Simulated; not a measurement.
# C3Rh15, PBE: a self-consistent calculation at fixed positions

Program: an electronic-structure code (development build), plane waves with its own PAW datasets. The cell is a slab in vacuum. It was generated, and needn't be a real material.

## Input

Lengths are in Å, energies in eV and positions fractional. Keys for the starting density, mixing and convergence are left out.

```yaml
crystal:
  lattice:
    - [4.912775, 0.0, 0.0]
    - [2.455272, 4.235446, 0.0]
    - [0.0, 0.0, 20.272026]
  atoms:
    - { symbol: C, position: [0.189221, 0.192338, 0.105176] }
    - { symbol: C, position: [0.55194, 0.536459, 0.300228] }
    - { symbol: C, position: [0.869568, 0.893273, 0.497353] }
    - { symbol: Rh, position: [0.531415, 0.561068, 0.151745] }
    - { symbol: Rh, position: [0.89757, 0.85371, 0.348444] }
    - { symbol: Rh, position: [0.27525, 0.178253, 0.542035] }
    - { symbol: Rh, position: [0.692155, 0.724216, 0.030083] }
    - { symbol: Rh, position: [0.064276, 0.018249, 0.228573] }
    - { symbol: Rh, position: [0.423705, 0.372251, 0.413107] }
    - { symbol: Rh, position: [0.166251, 0.702288, 0.037067] }
    - { symbol: Rh, position: [0.551579, 0.030474, 0.231241] }
    - { symbol: Rh, position: [0.905705, 0.370104, 0.415086] }
    - { symbol: Rh, position: [0.872958, 0.889693, 0.140967] }
    - { symbol: Rh, position: [0.268108, 0.165783, 0.328216] }
    - { symbol: Rh, position: [0.613713, 0.537162, 0.512871] }
    - { symbol: Rh, position: [0.692548, 0.199424, 0.030606] }
    - { symbol: Rh, position: [0.04451, 0.510708, 0.228301] }
    - { symbol: Rh, position: [0.395284, 0.855218, 0.414858] }
kpoints:
  mp_grid: { grid: [4, 4, 1], shift: [0.0, 0.0, 0.0] }
magnetization:
  spin_polarized: false
scf:
  occupations: { method: fermi_dirac }
  lower_state_search: "off"
hamiltonian:
  pseudopotentials: { kind: paw }
  xc: pbe
basis:
  ecutwfc: 420
```

## Result

- Free energy: -96762.3569 eV per cell, -5375.6865 eV per atom (its zero depends on the PAW datasets)
- Energy extrapolated to zero smearing: -96761.8237 eV per cell
- Valence electrons: 267
- k-points at the start of the run: 10
- Spin: not polarised

Electrons near each atom are the smooth valence density's integral over a sphere (radii in Å: C 1.06, Rh 1.40). The spheres may overlap, only waves up to 11 Å⁻¹ are summed, and the values aren't ionic charges.

| Atom | Electrons |
|---|---|
| C 1 | 3.02 |
| C 2 | 3.08 |
| C 3 | 3.01 |
| Rh 4 | 16.04 |
| Rh 5 | 16.15 |
| Rh 6 | 15.79 |
| Rh 7 | 16.45 |
| Rh 8 | 16.87 |
| Rh 9 | 16.83 |
| Rh 10 | 16.52 |
| Rh 11 | 16.93 |
| Rh 12 | 16.86 |
| Rh 13 | 16.87 |
| Rh 14 | 17.18 |
| Rh 15 | 16.26 |
| Rh 16 | 16.43 |
| Rh 17 | 16.73 |
| Rh 18 | 17.00 |

Long-wave Fourier components of the smooth valence density, as its integral over the cell times exp(-iG·r), in electrons:

| h k l | d, Å | Re | Im |
|---|---|---|---|
| 0 0 1 | 20.272 | -19.8 | -142 |
| 0 0 2 | 10.136 | 29.5 | -3.46 |
| 0 0 3 | 6.757 | -4.05 | -30.9 |
| 0 0 4 | 5.068 | 23.7 | -3.13 |
| 1 0 0 | 4.250 | -7.98 | 4.71 |
| 1 1 0 | 4.249 | -7.38 | 0.96 |
| 0 1 0 | 4.235 | 6.94 | 4.72 |
| 1 0 1 | 4.160 | 13.5 | 17.2 |
| 1 0 -1 | 4.160 | 13.0 | 35.9 |
| 1 1 1 | 4.159 | 28.9 | 39.1 |
| 1 1 -1 | 4.159 | 9.38 | 25.8 |
| 0 1 1 | 4.146 | 12.7 | 16.6 |
| 0 1 -1 | 4.146 | 0.25 | 46.0 |
| 0 0 5 | 4.054 | 43.0 | -14.7 |

This state isn't known to be the ground state.
